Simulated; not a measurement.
# Mo2Eu2, a composed functional: a self-consistent calculation at fixed positions

Program: an electronic-structure code (development build), plane waves with its own PAW datasets. The cell is a known structure type with other elements put in, at an estimated volume. It was generated, and needn't be a real material.

## Input

Lengths are in Å, energies in eV and positions fractional. Keys for the starting density, mixing and convergence are left out.

```yaml
crystal:
  lattice:
    - [0.0, 3.748017, 3.748017]
    - [3.748017, 0.0, 3.748017]
    - [3.748017, 3.748017, 0.0]
  atoms:
    - { symbol: Mo, position: [0.0, 0.0, 0.0] }
    - { symbol: Mo, position: [0.25, 0.25, 0.25] }
    - { symbol: Eu, position: [0.5, 0.5, 0.5] }
    - { symbol: Eu, position: [0.75, 0.75, 0.75] }
kpoints:
  mp_grid: { grid: [3, 3, 3], shift: [0, 0, 0] }
magnetization:
  spin_polarized: false
scf:
  occupations: { method: fermi_dirac }
hamiltonian:
  pseudopotentials: { kind: paw }
  xc:
    exchange: pbe
    correlation: pbe
    exx: [{ coeff: 0.293, omega: 0.477 }, { coeff: 0.133 }]
basis:
  ecutwfc: 420
```

## Result

The hybrid ran on the mesh above. Its free energy and density were then corrected to a 4×4×4 mesh, by adding the change that a PBE run showed between the two meshes.

- Free energy: -27432.0735 eV per cell, -6858.0184 eV per atom (its zero depends on the PAW datasets)
- Valence electrons: 62
- Spin: not polarised

Electrons near each atom are the smooth valence density's integral over a sphere (radii in Å: Mo 1.40, Eu 1.40). The spheres may overlap, only waves up to 11 Å⁻¹ are summed, and the values aren't ionic charges.

| Atom | Electrons |
|---|---|
| Mo 1 | 12.17 |
| Mo 2 | 12.17 |
| Eu 3 | 14.65 |
| Eu 4 | 14.65 |

Long-wave Fourier components of the smooth valence density, as its integral over the cell times exp(-iG·r), in electrons:

| h k l | d, Å | Re | Im |
|---|---|---|---|
| 0 1 0 | 4.328 | -2.02 | 2.02 |
| 1 0 0 | 4.328 | -2.02 | 2.05 |
| 1 1 1 | 4.328 | -2.05 | -2.02 |
| 0 0 1 | 4.328 | -2.02 | 2.02 |
| 1 -1 0 | 2.650 | 29.8 | 0.00 |
| 1 2 1 | 2.650 | 29.8 | 0.00 |
| 2 1 1 | 2.650 | 29.8 | 0.00 |
| 0 1 -1 | 2.650 | 29.8 | 0.00 |
| 1 0 -1 | 2.650 | 29.8 | 0.00 |
| 1 1 2 | 2.650 | 29.8 | 0.00 |
| 0 2 1 | 2.260 | -1.73 | -1.73 |
| 1 2 0 | 2.260 | -1.75 | -1.73 |
| 1 -1 1 | 2.260 | -1.73 | 1.75 |
| 1 -1 -1 | 2.260 | -1.73 | -1.77 |

This state isn't known to be the ground state.
